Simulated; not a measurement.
# O6F4K6, a composed functional: a self-consistent calculation at fixed positions

Program: an electronic-structure code (development build), plane waves with its own PAW datasets. The cell is a known structure type with other elements put in, at an estimated volume, with no exact symmetry. It was generated, and needn't be a real material.

## Input

Lengths are in Å, energies in eV and positions fractional. Keys for the starting density, mixing and convergence are left out.

```yaml
crystal:
  lattice:
    - [3.6350645, 2.16215527, 5.3546692]
    - [-3.758327, 2.24408184, 5.40623406]
    - [0.00931912, -4.34063064, 5.35473857]
  atoms:
    - { symbol: O, position: [0.921303, 0.752562, 0.577801] }
    - { symbol: O, position: [0.57824, 0.920179, 0.751702] }
    - { symbol: O, position: [0.749893, 0.577819, 0.922387] }
    - { symbol: O, position: [0.078256, 0.249127, 0.419974] }
    - { symbol: O, position: [0.421454, 0.075808, 0.254441] }
    - { symbol: O, position: [0.251767, 0.423312, 0.075272] }
    - { symbol: F, position: [0.998462, 0.999352, 0.002224] }
    - { symbol: F, position: [0.502489, 0.499969, 0.498625] }
    - { symbol: K, position: [0.316024, 0.754458, 0.182719] }
    - { symbol: K, position: [0.183759, 0.317172, 0.750644] }
    - { symbol: K, position: [0.758431, 0.178782, 0.317952] }
    - { symbol: K, position: [0.68395, 0.25834, 0.808739] }
    - { symbol: K, position: [0.813555, 0.680304, 0.253735] }
    - { symbol: K, position: [0.24979, 0.817604, 0.68194] }
    - { symbol: F, position: [0.750291, 0.74967, 0.74854] }
    - { symbol: F, position: [0.248583, 0.251304, 0.247949] }
kpoints:
  mp_grid: { grid: [3, 3, 3], shift: [0.0, 0.0, 0.5] }
magnetization:
  spin_polarized: false
scf:
  occupations: { method: gaussian, width: 0.1604 }
  lower_state_search: "off"
hamiltonian:
  pseudopotentials: { kind: paw }
  xc: { exchange: { b88: 0.87, rpw86: 0.13 }, correlation: lda }
basis:
  ecutwfc: 420
```

## Result

- Free energy: -16099.7165 eV per cell, -1006.2323 eV per atom (its zero depends on the PAW datasets)
- Energy extrapolated to zero smearing: -16099.6284 eV per cell
- Valence electrons: 118
- k-points at the start of the run: 14
- Spin: not polarised

Electrons near each atom are the smooth valence density's integral over a sphere (radii in Å: O 0.95, F 0.96, K 1.40). The spheres may overlap, only waves up to 11 Å⁻¹ are summed, and the values aren't ionic charges.

| Atom | Electrons |
|---|---|
| O 1 | 6.03 |
| O 2 | 6.04 |
| O 3 | 5.93 |
| O 4 | 6.02 |
| O 5 | 5.98 |
| O 6 | 5.94 |
| F 7 | 6.73 |
| F 8 | 6.74 |
| K 9 | 7.89 |
| K 10 | 7.88 |
| K 11 | 7.89 |
| K 12 | 7.89 |
| K 13 | 7.89 |
| K 14 | 7.89 |
| F 15 | 7.77 |
| F 16 | 7.73 |

Long-wave Fourier components of the smooth valence density, as its integral over the cell times exp(-iG·r), in electrons:

| h k l | d, Å | Re | Im |
|---|---|---|---|
| 0 1 0 | 6.059 | -0.10 | 0.21 |
| 0 0 1 | 6.045 | -0.51 | -0.02 |
| 1 0 0 | 5.912 | 0.30 | 0.21 |
| 1 1 1 | 5.371 | -0.65 | 0.08 |
| 1 1 0 | 5.098 | -8.31 | -1.03 |
| 0 1 1 | 5.020 | -8.84 | -0.53 |
| 1 0 1 | 5.018 | -8.71 | -1.00 |
| 0 1 -1 | 3.793 | 12.4 | 0.69 |
| 1 0 -1 | 3.721 | 13.0 | -0.20 |
| 1 -1 0 | 3.696 | 13.3 | 0.05 |
| 1 2 1 | 3.449 | 32.1 | -0.62 |
| 1 1 2 | 3.418 | 32.0 | -0.13 |
| 2 1 1 | 3.393 | 31.6 | -0.42 |
| 1 1 -1 | 3.211 | 0.21 | -0.05 |

This state isn't known to be the ground state.
